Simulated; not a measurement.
# Mn3Ca3As3, PBE: a self-consistent calculation at fixed positions

Program: an electronic-structure code (development build), plane waves with its own PAW datasets. The cell is a known structure type with other elements put in, then strained and with its atoms displaced. It was generated, and needn't be a real material.

## Input

Lengths are in Å, energies in eV and positions fractional. Keys for the starting density, mixing and convergence are left out.

```yaml
crystal:
  lattice:
    - [6.992883, -0.139331, 0.106151]
    - [-3.617106, 6.18836, 0.165929]
    - [0.062919, 0.149892, 4.169109]
  atoms:
    - { symbol: Mn, position: [0.245618, 0.991699, 0.986264] }
    - { symbol: Mn, position: [0.740432, 0.756049, 0.991597] }
    - { symbol: Mn, position: [0.011909, 0.267629, 0.001572] }
    - { symbol: Ca, position: [0.582234, 0.995908, 0.517468] }
    - { symbol: Ca, position: [0.433145, 0.421481, 0.50196] }
    - { symbol: Ca, position: [0.99868, 0.587135, 0.505816] }
    - { symbol: As, position: [0.31942, 0.660191, 0.997283] }
    - { symbol: As, position: [0.655946, 0.319029, 0.004368] }
    - { symbol: As, position: [0.996163, 0.99589, 0.512575] }
kpoints:
  mp_grid: { grid: [3, 3, 4], shift: [0.5, 0.0, 0.5] }
magnetization:
  spin_polarized: false
scf:
  occupations: { method: fermi_dirac }
  lower_state_search: "off"
hamiltonian:
  pseudopotentials: { kind: paw }
  xc: pbe
basis:
  ecutwfc: 420
```

## Result

- Free energy: -31716.5320 eV per cell, -3524.0591 eV per atom (its zero depends on the PAW datasets)
- Energy extrapolated to zero smearing: -31716.2302 eV per cell
- Valence electrons: 120
- k-points at the start of the run: 18
- Spin: not polarised

Electrons near each atom are the smooth valence density's integral over a sphere (radii in Å: Mn 1.40, Ca 1.40, As 1.40). The spheres may overlap, only waves up to 11 Å⁻¹ are summed, and the values aren't ionic charges.

| Atom | Electrons |
|---|---|
| Mn 1 | 14.23 |
| Mn 2 | 14.23 |
| Mn 3 | 14.22 |
| Ca 4 | 8.59 |
| Ca 5 | 8.57 |
| Ca 6 | 8.59 |
| As 7 | 14.23 |
| As 8 | 14.17 |
| As 9 | 14.06 |

Long-wave Fourier components of the smooth valence density, as its integral over the cell times exp(-iG·r), in electrons:

| h k l | d, Å | Re | Im |
|---|---|---|---|
| 1 -1 0 | 6.174 | 5.90 | 0.41 |
| 0 1 0 | 6.103 | 6.99 | 0.89 |
| 1 0 0 | 5.958 | 6.76 | -0.93 |
| 0 0 1 | 4.160 | 27.6 | 3.56 |
| 1 -2 0 | 3.581 | 14.8 | -13.2 |
| 0 1 1 | 3.559 | -7.84 | 1.58 |
| 1 0 1 | 3.516 | -5.53 | -2.15 |
| 2 -1 0 | 3.493 | 12.1 | 13.6 |
| 1 -1 -1 | 3.463 | -8.03 | 0.76 |
| 1 1 0 | 3.454 | 13.1 | -7.60 |
| 1 -1 1 | 3.437 | -7.23 | 2.36 |
| 0 1 -1 | 3.327 | -4.93 | -3.03 |
| 1 0 -1 | 3.314 | -6.23 | -2.82 |
| 2 -2 0 | 3.087 | 1.37 | 0.79 |

This state isn't known to be the ground state.
